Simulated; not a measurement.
# NiLi2Pt2, a composed functional: a self-consistent calculation at fixed positions

Program: an electronic-structure code (development build), plane waves with its own PAW datasets. The cell is a known structure type with other elements put in, at an estimated volume. It was generated, and needn't be a real material.

## Input

Lengths are in Å, energies in eV and positions fractional. Keys for the starting density, mixing and convergence are left out.

```yaml
crystal:
  lattice:
    - [0.0, 3.01194, 0.0]
    - [4.056745, 0.0, 0.0]
    - [2.028372, 1.50597, -4.891287]
  atoms:
    - { symbol: Ni, position: [0.0, 0.5, 0.0] }
    - { symbol: Li, position: [0.293, 0.793, 0.414] }
    - { symbol: Li, position: [0.707, 0.207, 0.586] }
    - { symbol: Pt, position: [0.356, 0.356, 0.288] }
    - { symbol: Pt, position: [0.644, 0.644, 0.712] }
kpoints:
  mp_grid: { grid: [6, 5, 4], shift: [0.5, 0.0, 0.0] }
magnetization:
  spin_polarized: false
scf:
  occupations: { method: fermi_dirac, width: 0.0246 }
  lower_state_search: "off"
hamiltonian:
  pseudopotentials: { kind: paw }
  xc: { exchange: slater, correlation: lda }
basis:
  ecutwfc: 420
```

## Result

- Free energy: -30659.6881 eV per cell, -6131.9376 eV per atom (its zero depends on the PAW datasets)
- Energy extrapolated to zero smearing: -30659.6833 eV per cell
- Valence electrons: 60
- k-points at the start of the run: 60
- Spin: not polarised

Electrons near each atom are the smooth valence density's integral over a sphere (radii in Å: Ni 1.38, Li 1.40, Pt 1.40). The spheres may overlap, only waves up to 11 Å⁻¹ are summed, and the values aren't ionic charges.

| Atom | Electrons |
|---|---|
| Ni 1 | 19.98 |
| Li 2 | 5.26 |
| Li 3 | 5.26 |
| Pt 4 | 17.83 |
| Pt 5 | 17.83 |

Long-wave Fourier components of the smooth valence density, as its integral over the cell times exp(-iG·r), in electrons:

| h k l | d, Å | Re | Im |
|---|---|---|---|
| 0 0 1 | 4.891 | 4.88 | 0.00 |
| 0 1 0 | 3.747 | -29.6 | 0.00 |
| 0 1 1 | 3.747 | -29.6 | 0.00 |
| 1 0 0 | 2.879 | -0.56 | 0.00 |
| 1 0 1 | 2.879 | -0.56 | 0.00 |
| 0 1 -1 | 2.542 | 1.68 | 0.00 |
| 0 1 2 | 2.542 | 1.69 | 0.00 |
| 0 0 2 | 2.446 | -1.66 | 0.00 |
| 1 1 1 | 2.418 | 1.78 | 0.00 |
| 1 -1 0 | 2.418 | 1.78 | 0.00 |
| 1 0 2 | 2.212 | 27.4 | 0.00 |
| 1 0 -1 | 2.212 | 27.4 | 0.00 |
| 1 1 0 | 2.168 | -11.9 | 0.00 |
| 1 -1 1 | 2.168 | -11.9 | 0.00 |

This state isn't known to be the ground state.
